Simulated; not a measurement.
# OBi, a composed functional: a self-consistent calculation at fixed positions

Program: an electronic-structure code (development build), plane waves with its own PAW datasets. The system is an isolated atom, molecule or cluster in a periodic box.

## Input

Lengths are in Å, energies in eV and positions fractional. Keys for the starting density, mixing and convergence are left out.

```yaml
crystal:
  lattice:
    - [12.185085, 0.0, 0.0]
    - [0.0, 12.120628, 0.0]
    - [0.0, 0.0, 11.566671]
  atoms:
    - { symbol: O, position: [0.24339, 0.118015, 0.602323] }
    - { symbol: Bi, position: [0.285832, 0.155785, 0.429519] }
kpoints:
  mp_grid: { grid: [1, 1, 1], shift: [0.0, 0.0, 0.0] }
magnetization:
  spin_polarized: false
scf:
  occupations: { method: fermi_dirac }
  lower_state_search: "off"
hamiltonian:
  pseudopotentials: { kind: paw }
  xc: { exchange: r2scan, correlation: pbe }
basis:
  ecutwfc: 500
```

## Result

- Free energy: -12972.8442 eV per cell, -6486.4221 eV per atom (its zero depends on the PAW datasets)
- Energy extrapolated to zero smearing: -12972.7318 eV per cell
- Valence electrons: 21
- k-points at the start of the run: 1
- Spin: not polarised

Electrons near each atom are the smooth valence density's integral over a sphere (radii in Å: O 0.95, Bi 1.40). The spheres may overlap, only waves up to 11 Å⁻¹ are summed, and the values aren't ionic charges.

| Atom | Electrons |
|---|---|
| O 1 | 5.41 |
| Bi 2 | 12.68 |

Long-wave Fourier components of the smooth valence density, as its integral over the cell times exp(-iG·r), in electrons:

| h k l | d, Å | Re | Im |
|---|---|---|---|
| 1 0 0 | 12.185 | -2.84 | -19.9 |
| 0 1 0 | 12.121 | 12.4 | -15.8 |
| 0 0 1 | 11.567 | -17.5 | -2.16 |
| 1 1 0 | 8.593 | -16.4 | -9.48 |
| 1 -1 0 | 8.593 | 13.4 | -14.1 |
| 1 0 1 | 8.389 | 0.60 | 18.0 |
| 1 0 -1 | 8.389 | 4.34 | 15.1 |
| 0 1 1 | 8.368 | -12.5 | 12.8 |
| 0 1 -1 | 8.368 | -8.06 | 13.7 |
| 1 1 1 | 6.898 | 14.6 | 10.6 |
| 1 1 -1 | 6.898 | 13.0 | 4.99 |
| 1 -1 1 | 6.898 | -12.7 | 10.6 |
| 1 -1 -1 | 6.898 | -9.80 | 13.0 |
| 2 0 0 | 6.093 | -16.9 | 4.86 |

This state isn't known to be the ground state.
